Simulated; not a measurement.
# Hf2Hg2Tb6, PBE +U: a self-consistent calculation at fixed positions

Program: an electronic-structure code (development build), plane waves with its own PAW datasets. The cell is a known structure type with other elements put in, at an estimated volume. It was generated, and needn't be a real material.

## Input

Lengths are in Å, energies in eV and positions fractional. Keys for the starting density, mixing and convergence are left out.

```yaml
crystal:
  lattice:
    - [5.09771202, 0.0, 0.0]
    - [0.0, 10.19542403, 0.0]
    - [0.0, 0.0, 5.09771202]
  atoms:
    - { symbol: Hf, position: [0.0, 0.0, 0.0] }
    - { symbol: Hf, position: [0.0, 0.5, 0.0] }
    - { symbol: Hg, position: [0.5, 0.25, 0.5] }
    - { symbol: Hg, position: [0.5, 0.75, 0.5] }
    - { symbol: Tb, position: [0.0, 0.25, 0.5] }
    - { symbol: Tb, position: [0.0, 0.75, 0.5] }
    - { symbol: Tb, position: [0.5, 0.0, 0.5] }
    - { symbol: Tb, position: [0.5, 0.5, 0.5] }
    - { symbol: Tb, position: [0.5, 0.25, 0.0] }
    - { symbol: Tb, position: [0.5, 0.75, 0.0] }
kpoints:
  mp_grid: { grid: [4, 2, 4], shift: [0.5, 0.5, 0.5] }
magnetization:
  spin_polarized: true
scf:
  occupations: { method: fermi_dirac, width: 0.0635 }
hamiltonian:
  pseudopotentials: { kind: paw }
  xc: pbe
  hubbard:
    projectors: all-electron-ortho-atomic
    sites: [{ species: Tb, l: f, u_eff: 7.21 }]
basis:
  ecutwfc: 420
```

## Result

- Free energy: -118718.1761 eV per cell, -11871.8176 eV per atom (its zero depends on the PAW datasets)
- Energy extrapolated to zero smearing: -118718.0774 eV per cell
- Valence electrons: 206
- k-points at the start of the run: 3
- Spin: collinear

Electrons near each atom are the smooth valence density's integral over a sphere (radii in Å: Hf 1.40, Hg 1.40, Tb 1.40). The spheres may overlap, only waves up to 11 Å⁻¹ are summed, and the values aren't ionic charges. The spin moments are the program's own, from other spheres that don't overlap.

| Atom | Electrons | Spin moment, μB |
|---|---|---|
| Hf 1 | 23.68 | 0.07 |
| Hf 2 | 23.68 | 0.07 |
| Hg 3 | 19.49 | 0.01 |
| Hg 4 | 19.49 | 0.01 |
| Tb 5 | 16.98 | 6.07 |
| Tb 6 | 16.98 | 6.07 |
| Tb 7 | 16.99 | -6.10 |
| Tb 8 | 16.99 | -6.10 |
| Tb 9 | 16.98 | 6.07 |
| Tb 10 | 16.98 | 6.07 |

Long-wave Fourier components of the smooth valence density, as its integral over the cell times exp(-iG·r), in electrons:

| h k l | d, Å | Re | Im |
|---|---|---|---|
| 0 0 1 | 5.098 | -20.3 | 0.00 |
| 1 0 0 | 5.098 | -20.3 | 0.00 |
| 0 2 0 | 5.098 | -20.3 | 0.00 |
| 1 0 1 | 3.605 | 40.8 | 0.00 |
| 1 0 -1 | 3.605 | 40.8 | 0.00 |
| 0 2 1 | 3.605 | 40.8 | 0.00 |
| 0 2 -1 | 3.605 | 40.8 | 0.00 |
| 1 2 0 | 3.605 | 40.8 | 0.00 |
| 1 -2 0 | 3.605 | 40.8 | 0.00 |
| 1 2 1 | 2.943 | 77.3 | 0.00 |
| 1 2 -1 | 2.943 | 77.3 | 0.00 |
| 1 -2 1 | 2.943 | 77.3 | 0.00 |
| 1 -2 -1 | 2.943 | 77.3 | 0.00 |
| 0 0 2 | 2.549 | 112 | 0.00 |

This state isn't known to be the ground state. An open f shell has many self-consistent states, and a run often ends in a higher one.
